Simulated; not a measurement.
# Ag2Te4Ga2, PBE: a self-consistent calculation at fixed positions

Program: an electronic-structure code (development build), plane waves with its own PAW datasets. The cell matches entry 1509354 of the Crystallography Open Database, at 1.013 times its volume per atom.

## Input

Lengths are in Å, energies in eV and positions fractional. Keys for the starting density, mixing and convergence are left out.

```yaml
crystal:
  lattice:
    - [0.0, 6.315843, 0.0]
    - [6.315843, 0.0, 0.0]
    - [3.157922, 3.157922, -5.996435]
  atoms:
    - { symbol: Ag, position: [0.0, 0.0, 0.0] }
    - { symbol: Ag, position: [0.75, 0.25, 0.5] }
    - { symbol: Te, position: [0.375, 0.385, 0.75] }
    - { symbol: Te, position: [0.615, 0.125, 0.25] }
    - { symbol: Te, position: [0.875, 0.865, 0.75] }
    - { symbol: Te, position: [0.135, 0.625, 0.25] }
    - { symbol: Ga, position: [0.5, 0.5, 0.0] }
    - { symbol: Ga, position: [0.25, 0.75, 0.5] }
kpoints:
  mp_grid: { grid: [3, 3, 3], shift: [0.0, 0.0, 0.5] }
magnetization:
  spin_polarized: false
scf:
  occupations: { method: fermi_dirac }
  lower_state_search: "off"
hamiltonian:
  pseudopotentials: { kind: paw }
  xc: pbe
basis:
  ecutwfc: 420
```

## Result

- Free energy: -50669.1449 eV per cell, -6333.6431 eV per atom (its zero depends on the PAW datasets)
- Energy extrapolated to zero smearing: -50669.1446 eV per cell
- Valence electrons: 128
- k-points at the start of the run: 6
- Spin: not polarised

Electrons near each atom are the smooth valence density's integral over a sphere (radii in Å: Ag 1.40, Te 1.40, Ga 1.40). The spheres may overlap, only waves up to 11 Å⁻¹ are summed, and the values aren't ionic charges.

| Atom | Electrons |
|---|---|
| Ag 1 | 18.15 |
| Ag 2 | 18.15 |
| Te 3 | 14.19 |
| Te 4 | 14.19 |
| Te 5 | 14.19 |
| Te 6 | 14.19 |
| Ga 7 | 11.99 |
| Ga 8 | 11.99 |

Long-wave Fourier components of the smooth valence density, as its integral over the cell times exp(-iG·r), in electrons:

| h k l | d, Å | Re | Im |
|---|---|---|---|
| 0 1 0 | 5.588 | 4.13 | -4.13 |
| 0 1 1 | 5.588 | 4.13 | 4.13 |
| 1 0 0 | 5.588 | 4.13 | 4.13 |
| 1 0 1 | 5.588 | 4.13 | -4.13 |
| 1 1 0 | 3.582 | 48.0 | 43.0 |
| 1 1 2 | 3.582 | 48.0 | -43.0 |
| 1 -1 1 | 3.582 | 48.0 | 43.0 |
| 1 -1 -1 | 3.582 | 48.0 | -43.0 |
| 0 1 2 | 3.378 | 5.05 | -5.05 |
| 0 1 -1 | 3.378 | 5.05 | 5.05 |
| 1 0 2 | 3.378 | 5.05 | 5.05 |
| 1 0 -1 | 3.378 | 5.05 | -5.05 |
| 0 2 1 | 3.158 | 5.69 | 0.00 |
| 2 0 1 | 3.158 | 5.69 | 0.00 |

This state isn't known to be the ground state.
